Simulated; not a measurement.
# Si4Cu4Ca2, a composed functional +U: a self-consistent calculation at fixed positions

Program: an electronic-structure code (development build), plane waves with its own PAW datasets. The cell is a crystal's, with a point defect. It was generated, and needn't be a real material.

## Input

Lengths are in Å, energies in eV and positions fractional. Keys for the starting density, mixing and convergence are left out.

```yaml
crystal:
  lattice:
    - [-2.091187, 2.089052, 5.177316]
    - [4.173992, -0.000835, -0.003049]
    - [-0.00167, 8.361174, -0.002681]
  atoms:
    - { symbol: Si, position: [0.730629, 0.387798, 0.309636] }
    - { symbol: Si, position: [0.794353, 0.396903, 0.812926] }
    - { symbol: Si, position: [0.21062, 0.626427, 0.19657] }
    - { symbol: Cu, position: [0.24698, 0.636378, 0.70848] }
    - { symbol: Ca, position: [0.989704, 0.016668, 0.008636] }
    - { symbol: Ca, position: [0.999649, 0.038686, 0.501335] }
    - { symbol: Cu, position: [0.528901, 0.27492, 0.621269] }
    - { symbol: Cu, position: [0.493014, 0.254001, 0.123674] }
    - { symbol: Si, position: [0.485341, 0.734602, 0.862627] }
    - { symbol: Cu, position: [0.515834, 0.740913, 0.384974] }
kpoints:
  mp_grid: { grid: [4, 5, 3], shift: [0.0, 0.0, 0.5] }
magnetization:
  spin_polarized: false
scf:
  occupations: { method: cold, width: 0.0217 }
  lower_state_search: "off"
hamiltonian:
  pseudopotentials: { kind: paw }
  xc: { exchange: { slater: 0.24, b88: 0.76 }, correlation: vwn5 }
  hubbard: { projectors: atomic, sites: [{ species: Cu, l: d, u_eff: 5.8 }] }
basis:
  ecutwfc: 420
```

## Result

- Free energy: -32781.2673 eV per cell, -3278.1267 eV per atom (its zero depends on the PAW datasets)
- Energy extrapolated to zero smearing: -32781.2672 eV per cell
- Valence electrons: 112
- k-points at the start of the run: 31
- Spin: not polarised

Electrons near each atom are the smooth valence density's integral over a sphere (radii in Å: Si 1.40, Cu 1.40, Ca 1.40). The spheres may overlap, only waves up to 11 Å⁻¹ are summed, and the values aren't ionic charges.

| Atom | Electrons |
|---|---|
| Si 1 | 3.50 |
| Si 2 | 3.40 |
| Si 3 | 3.34 |
| Cu 4 | 18.89 |
| Ca 5 | 8.46 |
| Ca 6 | 8.41 |
| Cu 7 | 18.63 |
| Cu 8 | 18.67 |
| Si 9 | 3.35 |
| Cu 10 | 18.68 |

Eigenvalues of the Hubbard occupation matrices (for one spin):

- Cu 4 3d: 0.98 0.99 0.99 0.99 0.99
- Cu 7 3d: 0.99 0.99 0.99 0.99 0.99
- Cu 8 3d: 0.99 0.99 0.99 0.99 0.99
- Cu 10 3d: 0.98 0.99 0.99 0.99 0.99

Long-wave Fourier components of the smooth valence density, as its integral over the cell times exp(-iG·r), in electrons:

| h k l | d, Å | Re | Im |
|---|---|---|---|
| 0 0 1 | 7.755 | -15.2 | 4.24 |
| 1 0 1 | 5.321 | 24.8 | 9.93 |
| 1 0 0 | 5.176 | -36.9 | -10.3 |
| 0 0 2 | 3.877 | -2.02 | -21.8 |
| 1 0 2 | 3.876 | -1.06 | 26.7 |
| 1 -1 0 | 3.873 | -0.22 | -3.06 |
| 0 1 0 | 3.869 | -5.67 | -5.28 |
| 1 0 -1 | 3.712 | -1.46 | -9.63 |
| 1 -1 1 | 3.676 | 1.32 | -26.9 |
| 0 1 1 | 3.674 | 2.81 | -22.7 |
| 1 -1 -1 | 3.286 | 2.08 | 0.53 |
| 0 1 -1 | 3.284 | 5.90 | -2.33 |
| 1 -1 2 | 2.954 | -15.8 | 1.65 |
| 0 1 2 | 2.953 | -17.0 | -5.29 |

This state isn't known to be the ground state.
